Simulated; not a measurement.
# HGeZnGa, PBEsol +U with spin-orbit coupling: a self-consistent calculation at fixed positions

Program: an electronic-structure code (development build), plane waves with its own PAW datasets. The cell is a known structure type with other elements put in, at an estimated volume. It was generated, and needn't be a real material.

## Input

Lengths are in Å, energies in eV and positions fractional. Keys for the starting density, mixing and convergence are left out.

```yaml
crystal:
  lattice:
    - [1.922548, 3.32995, 0.0]
    - [-1.922548, 3.32995, 0.0]
    - [0.0, 0.0, 4.542157]
  atoms:
    - { symbol: H, position: [0.6667, 0.6666, 0.9067] }
    - { symbol: Ge, position: [0.3333, 0.3334, 0.4352] }
    - { symbol: Zn, position: [0.0, 0.0, 0.0] }
    - { symbol: Ga, position: [0.6667, 0.6666, 0.5567] }
kpoints:
  mp_grid: { grid: [5, 5, 4], shift: [0.0, 0.0, 0.0] }
magnetization:
  noncollinear: true
  spin_orbit: true
scf:
  occupations: { method: methfessel_paxton, width: 0.014 }
hamiltonian:
  pseudopotentials: { kind: paw_fr }
  xc: pbesol
  hubbard:
    projectors: all-electron-ortho-atomic
    sites: [{ species: Zn, l: d, u_eff: 5.14 }]
basis:
  ecutwfc: 420
```

## Result

- Free energy: -11291.4245 eV per cell, -2822.8561 eV per atom (its zero depends on the PAW datasets)
- Energy extrapolated to zero smearing: -11291.4244 eV per cell
- Valence electrons: 40
- k-points at the start of the run: 33
- Spin: spinor wavefunctions, with every site's spin moment under 0.01 μB

Electrons near each atom are the smooth valence density's integral over a sphere (radii in Å: H 0.66, Ge 1.40, Zn 1.40, Ga 1.40). The spheres may overlap, only waves up to 11 Å⁻¹ are summed, and the values aren't ionic charges.

| Atom | Electrons |
|---|---|
| H 1 | 0.65 |
| Ge 2 | 13.23 |
| Zn 3 | 10.90 |
| Ga 4 | 12.66 |

Eigenvalues of the Hubbard occupation matrices (spin and orbital together):

- Zn 3 3d: 1.00 1.00 1.00 1.00 1.00 1.00 1.00 1.00 1.00 1.00

Long-wave Fourier components of the smooth valence density, as its integral over the cell times exp(-iG·r), in electrons:

| h k l | d, Å | Re | Im |
|---|---|---|---|
| 0 0 1 | 4.542 | -10.2 | -0.39 |
| 0 1 0 | 3.330 | -1.44 | 0.08 |
| 1 1 0 | 3.330 | -1.43 | -0.08 |
| 1 0 0 | 3.330 | -1.43 | 0.08 |
| 0 1 1 | 2.686 | 9.81 | 0.83 |
| 0 1 -1 | 2.686 | 21.7 | 0.61 |
| 1 0 1 | 2.686 | 9.79 | 0.83 |
| 1 0 -1 | 2.686 | 21.7 | 0.61 |
| 1 1 1 | 2.686 | 21.7 | -0.61 |
| 1 1 -1 | 2.686 | 9.79 | -0.83 |
| 0 0 2 | 2.271 | 18.6 | 1.39 |
| 1 2 0 | 1.923 | 20.2 | 0.00 |
| 1 -1 0 | 1.923 | 20.2 | 0.00 |
| 2 1 0 | 1.923 | 20.2 | 0.00 |

This state isn't known to be the ground state.
